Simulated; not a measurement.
# Bi2Mn4O8Li2, a composed functional: a self-consistent calculation at fixed positions

Program: an electronic-structure code (development build), plane waves with its own PAW datasets. The cell is a known structure type with other elements put in, at an estimated volume. It was generated, and needn't be a real material.

## Input

Lengths are in Å, energies in eV and positions fractional. Keys for the starting density, mixing and convergence are left out.

```yaml
crystal:
  lattice:
    - [6.87596883, 0.0, 0.0]
    - [0.0, 6.87596883, 0.0]
    - [0.0, 0.0, 4.33368424]
  atoms:
    - { symbol: Bi, position: [0.25, 0.25, 0.4956] }
    - { symbol: Bi, position: [0.75, 0.75, 0.5044] }
    - { symbol: Mn, position: [0.0, 0.0, 0.0] }
    - { symbol: Mn, position: [0.5, 0.0, 0.0] }
    - { symbol: Mn, position: [0.5, 0.5, 0.0] }
    - { symbol: Mn, position: [0.0, 0.5, 0.0] }
    - { symbol: O, position: [0.25, 0.9778, 0.235] }
    - { symbol: O, position: [0.5222, 0.25, 0.235] }
    - { symbol: O, position: [0.25, 0.5222, 0.235] }
    - { symbol: O, position: [0.9778, 0.25, 0.235] }
    - { symbol: O, position: [0.75, 0.0222, 0.765] }
    - { symbol: O, position: [0.0222, 0.75, 0.765] }
    - { symbol: O, position: [0.75, 0.4778, 0.765] }
    - { symbol: O, position: [0.4778, 0.75, 0.765] }
    - { symbol: Li, position: [0.75, 0.25, 0.5] }
    - { symbol: Li, position: [0.25, 0.75, 0.5] }
kpoints:
  mp_grid: { grid: [3, 3, 4], shift: [0.0, 0.0, 0.5] }
magnetization:
  spin_polarized: false
scf:
  occupations: { method: fermi_dirac, width: 0.0902 }
  lower_state_search: "off"
hamiltonian:
  pseudopotentials: { kind: paw }
  xc: { exchange: slater, correlation: vwn5 }
basis:
  ecutwfc: 420
```

## Result

- Free energy: -44381.4982 eV per cell, -2773.8436 eV per atom (its zero depends on the PAW datasets)
- Energy extrapolated to zero smearing: -44381.0622 eV per cell
- Valence electrons: 144
- k-points at the start of the run: 6
- Spin: not polarised

Electrons near each atom are the smooth valence density's integral over a sphere (radii in Å: Bi 1.40, Mn 1.40, O 0.95, Li 1.40). The spheres may overlap, only waves up to 11 Å⁻¹ are summed, and the values aren't ionic charges.

| Atom | Electrons |
|---|---|
| Bi 1 | 12.92 |
| Bi 2 | 12.92 |
| Mn 3 | 14.72 |
| Mn 4 | 14.72 |
| Mn 5 | 14.72 |
| Mn 6 | 14.72 |
| O 7 | 5.64 |
| O 8 | 5.64 |
| O 9 | 5.64 |
| O 10 | 5.64 |
| O 11 | 5.64 |
| O 12 | 5.64 |
| O 13 | 5.64 |
| O 14 | 5.64 |
| Li 15 | 3.77 |
| Li 16 | 3.77 |

Long-wave Fourier components of the smooth valence density, as its integral over the cell times exp(-iG·r), in electrons:

| h k l | d, Å | Re | Im |
|---|---|---|---|
| 1 1 0 | 4.862 | -11.7 | 0.00 |
| 1 -1 0 | 4.862 | 11.7 | 0.00 |
| 0 0 1 | 4.334 | 27.4 | 0.00 |
| 0 1 1 | 3.666 | -17.2 | 0.00 |
| 0 1 -1 | 3.666 | 17.2 | 0.00 |
| 1 0 1 | 3.666 | -17.2 | 0.00 |
| 1 0 -1 | 3.666 | 17.2 | 0.00 |
| 0 2 0 | 3.438 | 21.8 | 0.00 |
| 2 0 0 | 3.438 | 21.8 | 0.00 |
| 1 1 1 | 3.235 | 13.4 | 0.00 |
| 1 1 -1 | 3.235 | 13.4 | 0.00 |
| 1 -1 1 | 3.235 | -13.4 | 0.00 |
| 1 -1 -1 | 3.235 | -13.4 | 0.00 |
| 0 2 1 | 2.693 | 56.0 | 0.00 |

This state isn't known to be the ground state.
